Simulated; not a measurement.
# OC3H8, a composed functional: a self-consistent calculation at fixed positions

Program: an electronic-structure code (development build), plane waves with its own PAW datasets. The system is an isolated atom, molecule or cluster in a periodic box.

## Input

Lengths are in Å, energies in eV and positions fractional. Keys for the starting density, mixing and convergence are left out.

```yaml
crystal:
  lattice:
    - [13.650934, 0.0, 0.0]
    - [0.0, 14.090854, 0.0]
    - [0.0, 0.0, 14.426646]
  atoms:
    - { symbol: O, position: [0.606787779, 0.448611644, 0.408036371] }
    - { symbol: C, position: [0.508260604, 0.476244689, 0.412257005] }
    - { symbol: C, position: [0.469799537, 0.474836329, 0.513541097] }
    - { symbol: C, position: [0.514183563, 0.556375411, 0.565458584] }
    - { symbol: H, position: [0.605220568, 0.380936057, 0.41002194] }
    - { symbol: H, position: [0.464435818, 0.428740818, 0.372069454] }
    - { symbol: H, position: [0.499140967, 0.546417746, 0.386937472] }
    - { symbol: H, position: [0.393212221, 0.477889105, 0.512518518] }
    - { symbol: H, position: [0.493100065, 0.406632223, 0.541548853] }
    - { symbol: H, position: [0.587144776, 0.54387025, 0.582629024] }
    - { symbol: H, position: [0.511893193, 0.619063943, 0.52227482] }
    - { symbol: H, position: [0.474281612, 0.567092484, 0.627930546] }
kpoints:
  mp_grid: { grid: [1, 1, 1], shift: [0.0, 0.0, 0.0] }
magnetization:
  spin_polarized: false
scf:
  occupations: { method: gaussian, width: 0.026 }
  lower_state_search: "off"
hamiltonian:
  pseudopotentials: { kind: paw }
  xc:
    exchange: { pbe: { weight: 1.0, kappa: 1.043, mu: 0.1447 } }
    correlation: { pbe: { weight: 1.0, beta: 0.036 } }
basis:
  ecutwfc: 420
```

## Result

- Free energy: -1437.4446 eV per cell, -119.7870 eV per atom (its zero depends on the PAW datasets)
- Energy extrapolated to zero smearing: -1437.4446 eV per cell
- Valence electrons: 26
- k-points at the start of the run: 1
- Spin: not polarised

Electrons near each atom are the smooth valence density's integral over a sphere (radii in Å: O 0.95, C 1.06, H 0.66). The spheres may overlap, only waves up to 11 Å⁻¹ are summed, and the values aren't ionic charges.

| Atom | Electrons |
|---|---|
| O 1 | 5.99 |
| C 2 | 4.88 |
| C 3 | 4.73 |
| C 4 | 4.77 |
| H 5 | 1.09 |
| H 6 | 0.92 |
| H 7 | 0.92 |
| H 8 | 0.94 |
| H 9 | 0.88 |
| H 10 | 0.94 |
| H 11 | 0.89 |
| H 12 | 0.91 |

Long-wave Fourier components of the smooth valence density, as its integral over the cell times exp(-iG·r), in electrons:

| h k l | d, Å | Re | Im |
|---|---|---|---|
| 0 0 1 | 14.427 | -22.4 | -3.59 |
| 0 1 0 | 14.091 | -23.9 | -1.80 |
| 1 0 0 | 13.651 | -23.4 | 3.73 |
| 0 1 1 | 10.080 | 18.0 | 4.89 |
| 0 1 -1 | 10.080 | 23.2 | -1.93 |
| 1 0 1 | 9.916 | 22.3 | -0.17 |
| 1 0 -1 | 9.916 | 18.1 | -5.75 |
| 1 1 0 | 9.805 | 22.5 | -2.12 |
| 1 -1 0 | 9.805 | 20.5 | -4.59 |
| 1 1 1 | 8.109 | -19.1 | -1.90 |
| 1 1 -1 | 8.109 | -19.6 | 5.17 |
| 1 -1 1 | 8.109 | -22.0 | 1.85 |
| 1 -1 -1 | 8.109 | -13.7 | 5.48 |
| 0 0 2 | 7.213 | 13.5 | 5.17 |

This state isn't known to be the ground state.
